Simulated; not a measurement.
# Au4Ta2, HSE06: a self-consistent calculation at fixed positions

Program: an electronic-structure code (development build), plane waves with its own PAW datasets. The cell is a known structure type with other elements put in, at an estimated volume. It was generated, and needn't be a real material.

## Input

Lengths are in Å, energies in eV and positions fractional. Keys for the starting density, mixing and convergence are left out.

```yaml
crystal:
  lattice:
    - [0.0, 3.76915, 3.76915]
    - [3.76915, 0.0, 3.76915]
    - [3.76915, 3.76915, 0.0]
  atoms:
    - { symbol: Au, position: [0.625, 0.625, 0.625] }
    - { symbol: Au, position: [0.125, 0.625, 0.625] }
    - { symbol: Au, position: [0.625, 0.625, 0.125] }
    - { symbol: Au, position: [0.625, 0.125, 0.625] }
    - { symbol: Ta, position: [0.0, 0.0, 0.0] }
    - { symbol: Ta, position: [0.25, 0.25, 0.25] }
kpoints:
  mp_grid: { grid: [3, 3, 3], shift: [0, 0, 0] }
magnetization:
  spin_polarized: false
scf:
  occupations: { method: gaussian, width: 0.1342 }
hamiltonian:
  pseudopotentials: { kind: paw }
  xc: hse06
basis:
  ecutwfc: 420
```

## Result

The hybrid ran on the mesh above. Its free energy and density were then corrected to a 4×4×4 mesh, by adding the change that a PBE run showed between the two meshes.

- Free energy: -72471.3541 eV per cell, -12078.5590 eV per atom (its zero depends on the PAW datasets)
- Valence electrons: 102
- k-points at the start of the run: 4
- Spin: not polarised

Electrons near each atom are the smooth valence density's integral over a sphere (radii in Å: Au 1.40, Ta 1.40). The spheres may overlap, only waves up to 11 Å⁻¹ are summed, and the values aren't ionic charges.

| Atom | Electrons |
|---|---|
| Au 1 | 18.15 |
| Au 2 | 18.15 |
| Au 3 | 18.15 |
| Au 4 | 18.15 |
| Ta 5 | 10.78 |
| Ta 6 | 10.78 |

Long-wave Fourier components of the smooth valence density, as its integral over the cell times exp(-iG·r), in electrons:

| h k l | d, Å | Re | Im |
|---|---|---|---|
| 0 0 1 | 4.352 | -12.0 | 12.0 |
| 0 1 0 | 4.352 | -12.0 | 12.0 |
| 1 0 0 | 4.352 | -12.0 | 12.0 |
| 1 1 1 | 4.352 | -12.0 | -12.0 |
| 0 1 -1 | 2.665 | 11.0 | 0.00 |
| 1 0 -1 | 2.665 | 11.0 | 0.00 |
| 1 1 2 | 2.665 | 11.0 | 0.00 |
| 1 2 1 | 2.665 | 11.0 | 0.00 |
| 1 -1 0 | 2.665 | 11.0 | 0.00 |
| 2 1 1 | 2.665 | 11.0 | 0.00 |
| 0 1 2 | 2.273 | 16.4 | 16.4 |
| 0 2 1 | 2.273 | 16.4 | 16.4 |
| 1 0 2 | 2.273 | 16.4 | 16.4 |
| 1 1 -1 | 2.273 | 16.4 | -16.4 |

This state isn't known to be the ground state.
